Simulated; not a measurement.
# I8Li4Zn2, a composed functional: a self-consistent calculation at fixed positions

Program: an electronic-structure code (development build), plane waves with its own PAW datasets. The cell is a known structure type with other elements put in, at an estimated volume. It was generated, and needn't be a real material.

## Input

Lengths are in Å, energies in eV and positions fractional. Keys for the starting density, mixing and convergence are left out.

```yaml
crystal:
  lattice:
    - [0.0, 5.847623, 5.847623]
    - [5.847623, 0.0, 5.847623]
    - [5.847623, 5.847623, 0.0]
  atoms:
    - { symbol: I, position: [0.25286, 0.25286, 0.25286] }
    - { symbol: I, position: [0.25858, 0.74714, 0.74714] }
    - { symbol: I, position: [0.25286, 0.25286, 0.74142] }
    - { symbol: I, position: [0.74714, 0.25858, 0.74714] }
    - { symbol: I, position: [0.74142, 0.25286, 0.25286] }
    - { symbol: I, position: [0.74714, 0.74714, 0.74714] }
    - { symbol: I, position: [0.25286, 0.74142, 0.25286] }
    - { symbol: I, position: [0.74714, 0.74714, 0.25858] }
    - { symbol: Li, position: [0.5, 0.5, 0.5] }
    - { symbol: Li, position: [0.0, 0.5, 0.5] }
    - { symbol: Li, position: [0.5, 0.5, 0.0] }
    - { symbol: Li, position: [0.5, 0.0, 0.5] }
    - { symbol: Zn, position: [0.125, 0.125, 0.125] }
    - { symbol: Zn, position: [0.875, 0.875, 0.875] }
kpoints:
  mp_grid: { grid: [3, 3, 3], shift: [0.0, 0.0, 0.0] }
magnetization:
  spin_polarized: false
scf:
  occupations: { method: methfessel_paxton, width: 0.0399 }
  lower_state_search: "off"
hamiltonian:
  pseudopotentials: { kind: paw }
  xc: { exchange: r2scan, correlation: pbe }
basis:
  ecutwfc: 500
```

## Result

- Free energy: -67706.9138 eV per cell, -4836.2081 eV per atom (its zero depends on the PAW datasets)
- Energy extrapolated to zero smearing: -67706.9138 eV per cell
- Valence electrons: 172
- k-points at the start of the run: 4
- Spin: not polarised

Electrons near each atom are the smooth valence density's integral over a sphere (radii in Å: I 1.40, Li 1.40, Zn 1.40). The spheres may overlap, only waves up to 11 Å⁻¹ are summed, and the values aren't ionic charges.

| Atom | Electrons |
|---|---|
| I 1 | 15.20 |
| I 2 | 15.20 |
| I 3 | 15.20 |
| I 4 | 15.20 |
| I 5 | 15.20 |
| I 6 | 15.20 |
| I 7 | 15.20 |
| I 8 | 15.20 |
| Li 9 | 2.55 |
| Li 10 | 2.55 |
| Li 11 | 2.55 |
| Li 12 | 2.55 |
| Zn 13 | 11.22 |
| Zn 14 | 11.22 |

Long-wave Fourier components of the smooth valence density, as its integral over the cell times exp(-iG·r), in electrons:

| h k l | d, Å | Re | Im |
|---|---|---|---|
| 1 1 1 | 6.752 | -7.11 | 0.00 |
| 0 1 0 | 6.752 | 7.11 | 0.00 |
| 1 0 0 | 6.752 | 7.11 | 0.00 |
| 0 0 1 | 6.752 | 7.11 | 0.00 |
| 1 2 1 | 4.135 | -19.2 | 0.00 |
| 2 1 1 | 4.135 | -19.2 | 0.00 |
| 0 1 -1 | 4.135 | 19.2 | 0.00 |
| 1 0 -1 | 4.135 | 19.2 | 0.00 |
| 1 1 2 | 4.135 | -19.2 | 0.00 |
| 1 -1 0 | 4.135 | 19.2 | 0.00 |
| 0 2 1 | 3.526 | -15.9 | 0.00 |
| 1 2 0 | 3.526 | -15.9 | 0.00 |
| 1 2 2 | 3.526 | -15.9 | 0.00 |
| 2 0 1 | 3.526 | -15.9 | 0.00 |

This state isn't known to be the ground state.
